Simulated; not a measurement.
# ZnBr2, r2SCAN: a self-consistent calculation at fixed positions

Program: an electronic-structure code (development build), plane waves with its own PAW datasets. The cell is a known structure type with other elements put in, then strained and with its atoms displaced. It was generated, and needn't be a real material.

## Input

Lengths are in Å, energies in eV and positions fractional. Keys for the starting density, mixing and convergence are left out.

```yaml
crystal:
  lattice:
    - [3.950029, -0.01155, 0.004363]
    - [-1.985017, 3.484508, -0.024999]
    - [-1.970991, 1.120924, 6.606933]
  atoms:
    - { symbol: Zn, position: [0.032479, 0.988126, 0.999045] }
    - { symbol: Br, position: [0.230439, 0.718913, 0.78124] }
    - { symbol: Br, position: [0.778906, 0.227446, 0.276477] }
kpoints:
  mp_grid: { grid: [5, 5, 3], shift: [0.5, 0.0, 0.5] }
magnetization:
  spin_polarized: false
scf:
  occupations: { method: gaussian, width: 0.0358 }
  lower_state_search: "off"
hamiltonian:
  pseudopotentials: { kind: paw }
  xc: r2scan
basis:
  ecutwfc: 500
```

## Result

- Free energy: -8913.7680 eV per cell, -2971.2560 eV per atom (its zero depends on the PAW datasets)
- Energy extrapolated to zero smearing: -8913.7680 eV per cell
- Valence electrons: 26
- k-points at the start of the run: 38
- Spin: not polarised

Electrons near each atom are the smooth valence density's integral over a sphere (radii in Å: Zn 1.40, Br 1.40). The spheres may overlap, only waves up to 11 Å⁻¹ are summed, and the values aren't ionic charges.

| Atom | Electrons |
|---|---|
| Zn 1 | 10.71 |
| Br 2 | 6.05 |
| Br 3 | 5.98 |

Long-wave Fourier components of the smooth valence density, as its integral over the cell times exp(-iG·r), in electrons:

| h k l | d, Å | Re | Im |
|---|---|---|---|
| 0 0 1 | 6.616 | 11.0 | -0.07 |
| 0 1 0 | 3.434 | 8.66 | 0.62 |
| 1 -1 -1 | 3.388 | 7.46 | -2.47 |
| 1 0 0 | 3.374 | 9.66 | -1.81 |
| 0 0 2 | 3.308 | 2.49 | 2.50 |
| 0 1 1 | 3.269 | 2.05 | 0.79 |
| 1 -1 0 | 3.262 | 1.92 | -1.12 |
| 1 0 -1 | 3.244 | 2.14 | -2.81 |
| 0 1 -1 | 2.866 | 13.0 | 2.31 |
| 1 -1 -2 | 2.818 | 12.6 | -1.53 |
| 1 0 1 | 2.813 | 12.8 | -2.62 |
| 1 -1 1 | 2.612 | 7.81 | -2.23 |
| 1 0 -2 | 2.600 | 6.73 | -1.96 |
| 0 1 2 | 2.599 | 7.57 | 0.69 |

This state isn't known to be the ground state.
